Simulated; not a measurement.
# N8Zn4Ge4, a composed functional: a self-consistent calculation at fixed positions

Program: an electronic-structure code (development build), plane waves with its own PAW datasets. The cell is strained, with displaced atoms. It was generated, and needn't be a real material.

## Input

Lengths are in Å, energies in eV and positions fractional. Keys for the starting density, mixing and convergence are left out.

```yaml
crystal:
  lattice:
    - [5.472872, 0.192894, 0.093759]
    - [0.227802, 6.579533, 0.064689]
    - [0.089289, 0.052165, 5.314193]
  atoms:
    - { symbol: "N", position: [0.055425, 0.108996, 0.400941] }
    - { symbol: "N", position: [0.943164, 0.924979, 0.851103] }
    - { symbol: "N", position: [0.432417, 0.627763, 0.900949] }
    - { symbol: "N", position: [0.560273, 0.424844, 0.352104] }
    - { symbol: Zn, position: [0.117606, 0.639813, 0.983486] }
    - { symbol: Zn, position: [0.942952, 0.35718, 0.473031] }
    - { symbol: Zn, position: [0.448797, 0.126872, 0.448294] }
    - { symbol: Zn, position: [0.608921, 0.901385, 0.991506] }
    - { symbol: Ge, position: [0.078868, 0.122422, 0.991032] }
    - { symbol: Ge, position: [0.906527, 0.856049, 0.517542] }
    - { symbol: Ge, position: [0.417413, 0.617222, 0.511853] }
    - { symbol: Ge, position: [0.582496, 0.357624, 0.033882] }
    - { symbol: "N", position: [0.148552, 0.593058, 0.387919] }
    - { symbol: "N", position: [0.916635, 0.343658, 0.86844] }
    - { symbol: "N", position: [0.383661, 0.130859, 0.928616] }
    - { symbol: "N", position: [0.639722, 0.864763, 0.397737] }
kpoints:
  mp_grid: { grid: [4, 3, 4], shift: [0.5, 0.5, 0.5] }
magnetization:
  spin_polarized: false
scf:
  occupations: { method: fermi_dirac }
  lower_state_search: "off"
hamiltonian:
  pseudopotentials: { kind: paw }
  xc: { exchange: { pbe: 0.75, rpbe: 0.25 }, correlation: pbesol }
basis:
  ecutwfc: 420
```

## Result

- Free energy: -33591.3474 eV per cell, -2099.4592 eV per atom (its zero depends on the PAW datasets)
- Energy extrapolated to zero smearing: -33591.3474 eV per cell
- Valence electrons: 144
- k-points at the start of the run: 24
- Spin: not polarised

Electrons near each atom are the smooth valence density's integral over a sphere (radii in Å: N 1.02, Zn 1.40, Ge 1.40). The spheres may overlap, only waves up to 11 Å⁻¹ are summed, and the values aren't ionic charges.

| Atom | Electrons |
|---|---|
| N 1 | 4.96 |
| N 2 | 5.17 |
| N 3 | 4.95 |
| N 4 | 5.28 |
| Zn 5 | 11.85 |
| Zn 6 | 12.11 |
| Zn 7 | 11.43 |
| Zn 8 | 11.82 |
| Ge 9 | 14.76 |
| Ge 10 | 14.35 |
| Ge 11 | 14.58 |
| Ge 12 | 13.81 |
| N 13 | 5.09 |
| N 14 | 4.94 |
| N 15 | 5.10 |
| N 16 | 5.18 |

Long-wave Fourier components of the smooth valence density, as the integral over the cell of the density times exp(-iG·r), in electrons:

| h k l | d, Å | Re | Im |
|---|---|---|---|
| 0 1 0 | 6.567 | 2.51 | -2.67 |
| 1 0 0 | 5.461 | -0.22 | -0.20 |
| 0 0 1 | 5.311 | 0.51 | -3.42 |
| 1 1 0 | 4.349 | 8.85 | 6.56 |
| 0 1 1 | 4.166 | -1.84 | -4.38 |
| 0 1 -1 | 4.094 | 11.2 | -10.8 |
| 1 -1 0 | 4.062 | 6.76 | 8.31 |
| 1 0 1 | 3.872 | -0.83 | 4.78 |
| 1 0 -1 | 3.746 | -2.31 | -10.0 |
| 1 1 1 | 3.430 | 4.86 | -0.11 |
| 1 1 -1 | 3.304 | 2.10 | -4.30 |
| 0 2 0 | 3.283 | 0.17 | -2.33 |
| 1 -1 1 | 3.248 | -6.98 | -3.87 |
| 1 -1 -1 | 3.206 | 2.02 | -7.80 |

This state isn't known to be the ground state.
